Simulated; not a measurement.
# S16Ge16, r2SCAN: a self-consistent calculation at fixed positions

Program: an electronic-structure code (development build), plane waves with its own PAW datasets. The cell is disordered. It was generated, and needn't be a real material.

## Input

Lengths are in Å, energies in eV and positions fractional. Keys for the starting density, mixing and convergence are left out.

```yaml
crystal:
  lattice:
    - [10.462425, 0.496792, 0.880165]
    - [0.596036, 8.244602, -0.692794]
    - [0.075456, -0.169386, 8.343354]
  atoms:
    - { symbol: S, position: [0.832328, 0.731963, 0.069515] }
    - { symbol: S, position: [0.784533, 0.012074, 0.929588] }
    - { symbol: S, position: [0.077296, 0.553584, 0.053899] }
    - { symbol: S, position: [0.812302, 0.531338, 0.308579] }
    - { symbol: S, position: [0.345287, 0.210307, 0.485014] }
    - { symbol: S, position: [0.739535, 0.517958, 0.629846] }
    - { symbol: S, position: [0.954394, 0.612575, 0.759258] }
    - { symbol: S, position: [0.865226, 0.400638, 0.99121] }
    - { symbol: S, position: [0.831199, 0.793254, 0.5315] }
    - { symbol: S, position: [0.782065, 0.157292, 0.650758] }
    - { symbol: S, position: [0.666877, 0.264047, 0.149822] }
    - { symbol: S, position: [0.835006, 0.097574, 0.321719] }
    - { symbol: S, position: [0.007101, 0.822073, 0.275259] }
    - { symbol: S, position: [0.186619, 0.500385, 0.542296] }
    - { symbol: S, position: [0.543285, 0.322966, 0.638739] }
    - { symbol: S, position: [0.616206, 0.468126, 0.920635] }
    - { symbol: Ge, position: [0.626988, 0.908698, 0.346552] }
    - { symbol: Ge, position: [0.295038, 0.958659, 0.770976] }
    - { symbol: Ge, position: [0.268863, 0.370031, 0.214974] }
    - { symbol: Ge, position: [0.307752, 0.012769, 0.125721] }
    - { symbol: Ge, position: [0.564676, 0.812021, 0.669952] }
    - { symbol: Ge, position: [0.027417, 0.164515, 0.771279] }
    - { symbol: Ge, position: [0.509036, 0.133521, 0.905768] }
    - { symbol: Ge, position: [0.272607, 0.724398, 0.297801] }
    - { symbol: Ge, position: [0.089716, 0.83747, 0.588516] }
    - { symbol: Ge, position: [0.364877, 0.603507, 0.75717] }
    - { symbol: Ge, position: [0.257393, 0.314017, 0.860605] }
    - { symbol: Ge, position: [0.047838, 0.194663, 0.13476] }
    - { symbol: Ge, position: [0.054924, 0.870321, 0.944871] }
    - { symbol: Ge, position: [0.972936, 0.329413, 0.482983] }
    - { symbol: Ge, position: [0.544115, 0.580897, 0.274181] }
    - { symbol: Ge, position: [0.556002, 0.808082, 0.022383] }
kpoints:
  mp_grid: { grid: [2, 3, 2], shift: [0.5, 0.0, 0.5] }
magnetization:
  spin_polarized: false
scf:
  occupations: { method: fermi_dirac }
  lower_state_search: "off"
hamiltonian:
  pseudopotentials: { kind: paw }
  xc: r2scan
basis:
  ecutwfc: 500
```

## Result

- Free energy: -83314.8213 eV per cell, -2603.5882 eV per atom (its zero depends on the PAW datasets)
- Energy extrapolated to zero smearing: -83314.4954 eV per cell
- Valence electrons: 320
- k-points at the start of the run: 6
- Spin: not polarised

Electrons near each atom are the smooth valence density's integral over a sphere (radii in Å: S 1.32, Ge 1.40). The spheres may overlap, only waves up to 11 Å⁻¹ are summed, and the values aren't ionic charges.

| Atom | Electrons |
|---|---|
| S 1 | 5.03 |
| S 2 | 5.00 |
| S 3 | 5.03 |
| S 4 | 4.98 |
| S 5 | 4.96 |
| S 6 | 4.98 |
| S 7 | 4.99 |
| S 8 | 4.97 |
| S 9 | 4.99 |
| S 10 | 4.96 |
| S 11 | 4.96 |
| S 12 | 5.00 |
| S 13 | 5.04 |
| S 14 | 5.03 |
| S 15 | 4.95 |
| S 16 | 5.03 |
| Ge 17 | 12.40 |
| Ge 18 | 12.61 |
| Ge 19 | 12.49 |
| Ge 20 | 12.53 |
| Ge 21 | 12.50 |
| Ge 22 | 12.53 |
| Ge 23 | 12.47 |
| Ge 24 | 12.46 |
| Ge 25 | 12.54 |
| Ge 26 | 12.46 |
| Ge 27 | 12.50 |
| Ge 28 | 12.51 |
| Ge 29 | 12.51 |
| Ge 30 | 12.42 |
| Ge 31 | 12.44 |
| Ge 32 | 12.52 |

Long-wave Fourier components of the smooth valence density, as the integral over the cell of the density times exp(-iG·r), in electrons:

| h k l | d, Å | Re | Im |
|---|---|---|---|
| 1 0 0 | 10.388 | -0.18 | -27.9 |
| 0 0 1 | 8.256 | 22.8 | 9.28 |
| 0 1 0 | 8.189 | 17.6 | 9.96 |
| 1 1 0 | 6.851 | -6.35 | -26.1 |
| 1 0 1 | 6.819 | -1.07 | -13.1 |
| 0 1 -1 | 6.178 | 14.0 | -26.7 |
| 1 0 -1 | 6.158 | -17.8 | -16.4 |
| 1 -1 0 | 6.080 | 10.7 | 21.6 |
| 0 1 1 | 5.507 | 22.1 | -0.95 |
| 1 1 -1 | 5.343 | -9.79 | -10.5 |
| 1 -1 1 | 5.278 | 24.4 | -17.0 |
| 1 1 1 | 5.204 | -11.9 | 1.84 |
| 2 0 0 | 5.194 | 15.1 | -16.8 |
| 2 1 0 | 4.651 | 30.6 | -8.24 |

This state isn't known to be the ground state.
